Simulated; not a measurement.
# ReCuO6Sr2, PBEsol +U: a self-consistent calculation at fixed positions

Program: an electronic-structure code (development build), plane waves with its own PAW datasets. The cell is a known structure type with other elements put in, at an estimated volume. It was generated, and needn't be a real material.

## Input

Lengths are in Å, energies in eV and positions fractional. Keys for the starting density, mixing and convergence are left out.

```yaml
crystal:
  lattice:
    - [0.0, 5.548767, 0.0]
    - [5.548767, 0.0, 0.0]
    - [2.774383, 2.774383, -3.961496]
  atoms:
    - { symbol: Re, position: [0.5, 0.5, 0.0], spin: 2.0 }
    - { symbol: Cu, position: [0.0, 0.0, 0.0], spin: -1.0 }
    - { symbol: O, position: [0.2277, 0.2861, 0.0] }
    - { symbol: O, position: [0.2861, 0.7723, 0.0] }
    - { symbol: O, position: [0.7723, 0.7139, 0.0] }
    - { symbol: O, position: [0.7139, 0.2277, 0.0] }
    - { symbol: O, position: [0.2571, 0.2571, 0.4858] }
    - { symbol: O, position: [0.7429, 0.7429, 0.5142] }
    - { symbol: Sr, position: [0.75, 0.25, 0.5] }
    - { symbol: Sr, position: [0.25, 0.75, 0.5] }
kpoints:
  mp_grid: { grid: [4, 4, 5], shift: [0.5, 0.5, 0.0] }
magnetization:
  spin_polarized: true
scf:
  occupations: { method: fermi_dirac, width: 0.0492 }
hamiltonian:
  pseudopotentials: { kind: paw }
  xc: pbesol
  hubbard:
    projectors: all-electron-ortho-atomic
    sites:
      - { species: Cu, l: d, u_eff: 6.1 }
      - { species: Re, l: d, u_eff: 1.02 }
    double_counting: amf
basis:
  ecutwfc: 420
```

## Result

- Free energy: -27681.4249 eV per cell, -2768.1425 eV per atom (its zero depends on the PAW datasets)
- Energy extrapolated to zero smearing: -27681.4073 eV per cell
- Valence electrons: 90
- k-points at the start of the run: 40
- Spin: collinear
- Total spin moment of the cell: about 0.0 μB

Electrons near each atom are the smooth valence density's integral over a sphere (radii in Å: Re 1.40, Cu 1.40, O 0.95, Sr 1.40). The spheres may overlap, only waves up to 11 Å⁻¹ are summed, and the values aren't ionic charges. The spin moments are the program's own, from other spheres that don't overlap.

| Atom | Electrons | Spin moment, μB |
|---|---|---|
| Re 1 | 14.72 | 0.40 |
| Cu 2 | 18.91 | -0.82 |
| O 3 | 5.73 | 0.01 |
| O 4 | 5.73 | 0.00 |
| O 5 | 5.73 | 0.01 |
| O 6 | 5.73 | 0.00 |
| O 7 | 5.72 | 0.02 |
| O 8 | 5.72 | 0.02 |
| Sr 9 | 8.05 | 0.01 |
| Sr 10 | 8.05 | 0.01 |

Long-wave Fourier components of the smooth valence density, as its integral over the cell times exp(-iG·r), in electrons:

| h k l | d, Å | Re | Im |
|---|---|---|---|
| 0 1 1 | 4.545 | 4.12 | 0.00 |
| 1 0 1 | 4.545 | 4.12 | 0.00 |
| 0 1 0 | 4.545 | 4.12 | 0.00 |
| 1 0 0 | 4.545 | 4.12 | 0.00 |
| 0 0 1 | 3.962 | 24.1 | 0.00 |
| 1 1 1 | 3.924 | 23.3 | 0.00 |
| 1 -1 0 | 3.924 | 23.4 | 0.00 |
| 1 1 0 | 2.788 | 20.6 | 0.00 |
| 1 1 2 | 2.788 | 20.6 | 0.00 |
| 1 -1 1 | 2.788 | 20.6 | 0.00 |
| 1 -1 -1 | 2.788 | 20.6 | 0.00 |
| 0 2 1 | 2.774 | 22.3 | 0.00 |
| 2 0 1 | 2.774 | 22.3 | 0.00 |
| 0 1 2 | 2.385 | 7.03 | 0.00 |

This state isn't known to be the ground state.
